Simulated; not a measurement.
# LiBa2OsO6, PBE0: a self-consistent calculation at fixed positions

Program: an electronic-structure code (development build), plane waves with its own PAW datasets. The cell is strained, with displaced atoms. It was generated, and needn't be a real material.

## Input

Lengths are in Å, energies in eV and positions fractional. Keys for the starting density, mixing and convergence are left out.

```yaml
crystal:
  lattice:
    - [-0.118514, 4.069015, 4.010848]
    - [4.063264, -0.137699, 4.030033]
    - [4.102366, 4.127302, -0.176801]
  atoms:
    - { symbol: Li, position: [0.528634, 0.514633, 0.498166] }
    - { symbol: Ba, position: [0.251404, 0.247998, 0.245199] }
    - { symbol: Ba, position: [0.751609, 0.747565, 0.754769] }
    - { symbol: Os, position: [0.018119, 0.995539, 0.965616] }
    - { symbol: O, position: [0.751903, 0.226578, 0.213887] }
    - { symbol: O, position: [0.212461, 0.731093, 0.250546] }
    - { symbol: O, position: [0.211174, 0.786036, 0.771763] }
    - { symbol: O, position: [0.7855, 0.265485, 0.758834] }
    - { symbol: O, position: [0.240154, 0.223049, 0.776515] }
    - { symbol: O, position: [0.714428, 0.807258, 0.249321] }
kpoints:
  mp_grid: { grid: [2, 2, 2], shift: [0, 0, 0] }
magnetization:
  spin_polarized: false
scf:
  occupations: { method: cold, width: 0.0861 }
hamiltonian:
  pseudopotentials: { kind: paw }
  xc: pbe0
basis:
  ecutwfc: 420
```

## Result

The hybrid ran on the mesh above. Its free energy and density were then corrected to a 4×4×4 mesh, by adding the change that a PBE run showed between the two meshes.

- Free energy: -26900.7795 eV per cell, -2690.0780 eV per atom (its zero depends on the PAW datasets)
- Valence electrons: 75
- k-points at the start of the run: 8
- Spin: not polarised

Electrons near each atom are the smooth valence density's integral over a sphere (radii in Å: Li 1.40, Ba 1.40, Os 1.40, O 0.95). The spheres may overlap, only waves up to 11 Å⁻¹ are summed, and the values aren't ionic charges.

| Atom | Electrons |
|---|---|
| Li 1 | 2.88 |
| Ba 2 | 7.36 |
| Ba 3 | 7.35 |
| Os 4 | 16.20 |
| O 5 | 5.67 |
| O 6 | 5.63 |
| O 7 | 5.91 |
| O 8 | 5.74 |
| O 9 | 5.73 |
| O 10 | 5.65 |

Long-wave Fourier components of the smooth valence density, as its integral over the cell times exp(-iG·r), in electrons:

| h k l | d, Å | Re | Im |
|---|---|---|---|
| 0 0 1 | 4.884 | 13.2 | 2.23 |
| 0 1 0 | 4.822 | 13.5 | 0.11 |
| 1 0 0 | 4.793 | 12.8 | -0.68 |
| 1 1 1 | 4.612 | 16.7 | 2.20 |
| 1 0 1 | 4.163 | 12.9 | 3.46 |
| 0 1 1 | 4.139 | 13.2 | 0.30 |
| 1 1 0 | 4.103 | 12.3 | -1.12 |
| 0 1 -1 | 2.995 | 8.63 | -2.75 |
| 1 0 -1 | 2.972 | 8.18 | -5.55 |
| 1 -1 0 | 2.966 | 7.92 | -0.82 |
| 1 1 2 | 2.906 | 8.72 | 0.45 |
| 1 2 1 | 2.859 | 7.85 | 1.19 |
| 2 1 1 | 2.855 | 8.56 | 0.44 |
| 1 -1 1 | 2.545 | 8.84 | 1.42 |

This state isn't known to be the ground state.
